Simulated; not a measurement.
# TiS2K, PBE with spin-orbit coupling: a self-consistent calculation at fixed positions

Program: an electronic-structure code (development build), plane waves with its own PAW datasets. The cell is a known structure type with other elements put in, then strained and with its atoms displaced. It was generated, and needn't be a real material.

## Input

Lengths are in Å, energies in eV and positions fractional. Keys for the starting density, mixing and convergence are left out.

```yaml
crystal:
  lattice:
    - [1.89668, 3.339875, 0.061345]
    - [-1.921245, 3.354058, -0.040241]
    - [0.181729, 0.021797, 7.023048]
  atoms:
    - { symbol: Ti, position: [0.995743, 0.010266, 0.002415], spin: 1, spin_axis: [0.49375, 0.86945, 0.01597] }
    - { symbol: S, position: [0.348269, 0.314901, 0.23012] }
    - { symbol: S, position: [0.666476, 0.665259, 0.759547] }
    - { symbol: K, position: [0.997538, 0.998661, 0.501663] }
kpoints:
  mp_grid: { grid: [5, 5, 3], shift: [0.5, 0.0, 0.5] }
magnetization:
  noncollinear: true
  spin_orbit: true
scf:
  occupations: { method: cold, width: 0.0904 }
hamiltonian:
  pseudopotentials: { kind: paw_fr }
  xc: pbe
basis:
  ecutwfc: 420
```

## Result

- Free energy: -5845.6538 eV per cell, -1461.4134 eV per atom (its zero depends on the PAW datasets)
- Energy extrapolated to zero smearing: -5845.6536 eV per cell
- Valence electrons: 33
- k-points at the start of the run: 75
- Spin: spinor wavefunctions
- Total spin moment of the cell: about (0.5, 0.9, 0.0) μB

Electrons near each atom are the smooth valence density's integral over a sphere (radii in Å: Ti 1.40, S 1.32, K 1.40). The spheres may overlap, only waves up to 11 Å⁻¹ are summed, and the values aren't ionic charges. The spin moments are the program's own, under a smooth weight round each atom that overlaps its neighbours', so an atom can show some of a neighbour's spin and they needn't add up to the total.

| Atom | Electrons | Spin moment (x, y, z), μB |
|---|---|---|
| Ti 1 | 10.41 | 0.40, 0.71, 0.01 |
| S 2 | 5.29 | -0.01, -0.03, 0.00 |
| S 3 | 5.28 | -0.02, -0.03, 0.00 |
| K 4 | 8.00 | 0.00, 0.00, 0.00 |

Long-wave Fourier components of the smooth valence density, as its integral over the cell times exp(-iG·r), in electrons:

| h k l | d, Å | Re | Im |
|---|---|---|---|
| 0 0 1 | 7.016 | 3.76 | -0.03 |
| 0 0 2 | 3.508 | 7.07 | -0.79 |
| 1 1 0 | 3.347 | 10.2 | -0.21 |
| 0 1 0 | 3.325 | 10.5 | -0.64 |
| 1 0 0 | 3.303 | 9.88 | 0.45 |
| 0 1 -1 | 3.055 | 6.76 | -0.32 |
| 1 0 1 | 3.046 | -2.72 | 0.13 |
| 1 1 1 | 3.028 | 6.49 | -0.24 |
| 1 1 -1 | 3.013 | -2.73 | -0.25 |
| 0 1 1 | 2.956 | -2.69 | -1.04 |
| 1 0 -1 | 2.934 | 6.05 | -0.14 |
| 0 1 -2 | 2.466 | 12.2 | -0.09 |
| 1 0 2 | 2.465 | 11.5 | -0.01 |
| 1 1 2 | 2.429 | 12.1 | -0.22 |

This state isn't known to be the ground state.
